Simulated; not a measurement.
# Rh3Sc, PBE with spin-orbit coupling: a self-consistent calculation at fixed positions

Program: an electronic-structure code (development build), plane waves with its own PAW datasets. The cell is strained, with displaced atoms. It was generated, and needn't be a real material.

## Input

Lengths are in Å, energies in eV and positions fractional. Keys for the starting density, mixing and convergence are left out.

```yaml
crystal:
  lattice:
    - [3.882366, -0.005045, -0.00265]
    - [-0.005045, 3.859742, -0.026732]
    - [-0.00265, -0.026732, 3.90416]
  atoms:
    - { symbol: Rh, position: [0.001522, 0.537554, 0.529314] }
    - { symbol: Rh, position: [0.498182, 0.999811, 0.446571] }
    - { symbol: Rh, position: [0.47983, 0.500513, 0.017968] }
    - { symbol: Sc, position: [0.025691, 0.029118, 0.993707] }
kpoints:
  mp_grid: { grid: [5, 5, 5], shift: [0.0, 0.5, 0.5] }
magnetization:
  noncollinear: true
  spin_orbit: true
scf:
  occupations: { method: fermi_dirac }
hamiltonian:
  pseudopotentials: { kind: paw_fr }
  xc: pbe
basis:
  ecutwfc: 420
```

## Result

- Free energy: -21351.8471 eV per cell, -5337.9618 eV per atom (its zero depends on the PAW datasets)
- Energy extrapolated to zero smearing: -21351.7868 eV per cell
- Valence electrons: 62
- k-points at the start of the run: 63
- Spin: spinor wavefunctions, with every site's spin moment under 0.01 μB

Electrons near each atom are the smooth valence density's integral over a sphere (radii in Å: Rh 1.40, Sc 1.40). The spheres may overlap, only waves up to 11 Å⁻¹ are summed, and the values aren't ionic charges.

| Atom | Electrons |
|---|---|
| Rh 1 | 16.42 |
| Rh 2 | 16.47 |
| Rh 3 | 16.47 |
| Sc 4 | 10.05 |

Long-wave Fourier components of the smooth valence density, as the integral over the cell of the density times exp(-iG·r), in electrons:

| h k l | d, Å | Re | Im |
|---|---|---|---|
| 0 0 1 | 3.904 | -4.23 | -3.01 |
| 1 0 0 | 3.882 | -5.05 | -3.15 |
| 0 1 0 | 3.860 | -4.84 | 1.63 |
| 0 1 -1 | 2.764 | -3.59 | 0.36 |
| 1 0 -1 | 2.755 | -4.22 | -8.45 |
| 1 0 1 | 2.751 | -4.48 | 4.43 |
| 1 -1 0 | 2.741 | -3.85 | -0.93 |
| 1 1 0 | 2.733 | -4.13 | 1.51 |
| 0 1 1 | 2.726 | -4.28 | -6.97 |
| 1 -1 1 | 2.252 | 27.9 | 3.43 |
| 1 1 -1 | 2.251 | 27.3 | -2.90 |
| 1 -1 -1 | 2.234 | 26.8 | 2.41 |
| 1 1 1 | 2.228 | 26.5 | -1.89 |
| 0 0 2 | 1.952 | 21.1 | 0.53 |

This state isn't known to be the ground state.
